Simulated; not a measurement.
# Y2CuO2Cl2, r2SCAN: a self-consistent calculation at fixed positions

Program: an electronic-structure code (development build), plane waves with its own PAW datasets. The cell is a known structure type with other elements put in, then strained and with its atoms displaced. It was generated, and needn't be a real material.

## Input

Lengths are in Å, energies in eV and positions fractional. Keys for the starting density, mixing and convergence are left out.

```yaml
crystal:
  lattice:
    - [-0.041082, 4.001616, -0.062403]
    - [3.935649, -0.041082, 0.056484]
    - [1.836319, 2.102859, -7.541097]
  atoms:
    - { symbol: "Y", position: [0.391384, 0.387106, 0.210618] }
    - { symbol: "Y", position: [0.614906, 0.612053, 0.788446] }
    - { symbol: Cu, position: [0.005193, 0.005809, 0.997678], spin: 1.0 }
    - { symbol: O, position: [0.508806, 0.993637, 0.998349] }
    - { symbol: O, position: [0.984644, 0.5041, 0.992746] }
    - { symbol: Cl, position: [0.174751, 0.172498, 0.635294] }
    - { symbol: Cl, position: [0.80698, 0.82091, 0.368266] }
kpoints:
  mp_grid: { grid: [5, 5, 3], shift: [0.5, 0.5, 0.0] }
magnetization:
  spin_polarized: true
scf:
  occupations: { method: fermi_dirac }
hamiltonian:
  pseudopotentials: { kind: paw }
  xc: r2scan
basis:
  ecutwfc: 500
```

## Result

- Free energy: -17664.1597 eV per cell, -2523.4514 eV per atom (its zero depends on the PAW datasets)
- Energy extrapolated to zero smearing: -17664.1231 eV per cell
- Valence electrons: 67
- k-points at the start of the run: 38
- Spin: collinear
- Total spin moment of the cell: about -0.6 μB

Electrons near each atom are the smooth valence density's integral over a sphere (radii in Å: Y 1.40, Cu 1.40, O 0.95, Cl 1.28). The spheres may overlap, only waves up to 11 Å⁻¹ are summed, and the values aren't ionic charges. The spin moments are the program's own, from other spheres that don't overlap.

| Atom | Electrons | Spin moment, μB |
|---|---|---|
| Y 1 | 8.78 | -0.13 |
| Y 2 | 8.80 | -0.11 |
| Cu 3 | 19.16 | 0.01 |
| O 4 | 5.71 | 0.01 |
| O 5 | 5.71 | 0.00 |
| Cl 6 | 6.27 | -0.01 |
| Cl 7 | 6.26 | -0.01 |

Long-wave Fourier components of the smooth valence density, as its integral over the cell times exp(-iG·r), in electrons:

| h k l | d, Å | Re | Im |
|---|---|---|---|
| 0 0 1 | 7.533 | 25.9 | 0.69 |
| 1 0 1 | 3.896 | 8.93 | 1.04 |
| 1 0 0 | 3.836 | 9.56 | 0.68 |
| 0 1 0 | 3.833 | 10.0 | -0.19 |
| 0 1 1 | 3.780 | 8.54 | -0.22 |
| 0 0 2 | 3.767 | 13.7 | 0.99 |
| 1 0 2 | 3.178 | 11.7 | 0.65 |
| 0 1 -1 | 3.141 | 12.5 | -0.52 |
| 1 0 -1 | 3.082 | 12.5 | -0.76 |
| 0 1 2 | 3.055 | 11.8 | -0.10 |
| 1 -1 0 | 2.833 | 21.9 | -0.06 |
| 1 1 1 | 2.777 | 21.3 | -0.99 |
| 1 -1 1 | 2.690 | 4.04 | -0.23 |
| 1 -1 -1 | 2.615 | 3.78 | -0.28 |

This state isn't known to be the ground state.
